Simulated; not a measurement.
# Te2I6, PBE: a self-consistent calculation at fixed positions

Program: an electronic-structure code (development build), plane waves with its own PAW datasets. The cell is a known structure type with other elements put in, at an estimated volume. It was generated, and needn't be a real material.

## Input

Lengths are in Å, energies in eV and positions fractional. Keys for the starting density, mixing and convergence are left out.

```yaml
crystal:
  lattice:
    - [7.53776, 0.0, 0.0]
    - [-3.76888, 6.527895, 0.0]
    - [0.0, 0.0, 7.940261]
  atoms:
    - { symbol: Te, position: [0.3333, 0.6667, 0.25] }
    - { symbol: Te, position: [0.6666, 0.3333, 0.75] }
    - { symbol: I, position: [0.0393, 0.357, 0.25] }
    - { symbol: I, position: [0.6823, 0.0393, 0.75] }
    - { symbol: I, position: [0.643, 0.6823, 0.25] }
    - { symbol: I, position: [0.9607, 0.643, 0.75] }
    - { symbol: I, position: [0.3177, 0.9607, 0.25] }
    - { symbol: I, position: [0.357, 0.3177, 0.75] }
kpoints:
  mp_grid: { grid: [3, 3, 3], shift: [0.0, 0.0, 0.0] }
magnetization:
  spin_polarized: false
scf:
  occupations: { method: fermi_dirac }
  lower_state_search: "off"
hamiltonian:
  pseudopotentials: { kind: paw }
  xc: pbe
basis:
  ecutwfc: 420
```

## Result

- Free energy: -59022.3150 eV per cell, -7377.7894 eV per atom (its zero depends on the PAW datasets)
- Energy extrapolated to zero smearing: -59022.1756 eV per cell
- Valence electrons: 134
- k-points at the start of the run: 10
- Spin: not polarised

Electrons near each atom are the smooth valence density's integral over a sphere (radii in Å: Te 1.40, I 1.40). The spheres may overlap, only waves up to 11 Å⁻¹ are summed, and the values aren't ionic charges.

| Atom | Electrons |
|---|---|
| Te 1 | 15.08 |
| Te 2 | 15.08 |
| I 3 | 15.37 |
| I 4 | 15.37 |
| I 5 | 15.37 |
| I 6 | 15.37 |
| I 7 | 15.37 |
| I 8 | 15.37 |

Long-wave Fourier components of the smooth valence density, as its integral over the cell times exp(-iG·r), in electrons:

| h k l | d, Å | Re | Im |
|---|---|---|---|
| 0 1 0 | 6.528 | -15.9 | 0.00 |
| 1 0 0 | 6.528 | -15.9 | 0.00 |
| 1 -1 0 | 6.528 | -15.9 | 0.00 |
| 0 1 1 | 5.043 | 32.5 | 0.00 |
| 0 1 -1 | 5.043 | -32.5 | 0.00 |
| 1 0 1 | 5.043 | -32.5 | -0.01 |
| 1 0 -1 | 5.043 | 32.5 | 0.01 |
| 1 -1 1 | 5.043 | 32.5 | 0.01 |
| 1 -1 -1 | 5.043 | -32.5 | -0.01 |
| 0 0 2 | 3.970 | -96.1 | 0.00 |
| 1 1 0 | 3.769 | -12.0 | 0.01 |
| 1 -2 0 | 3.769 | -12.0 | 0.01 |
| 2 -1 0 | 3.769 | -12.0 | 0.01 |
| 1 1 1 | 3.405 | -55.5 | 0.00 |

This state isn't known to be the ground state.
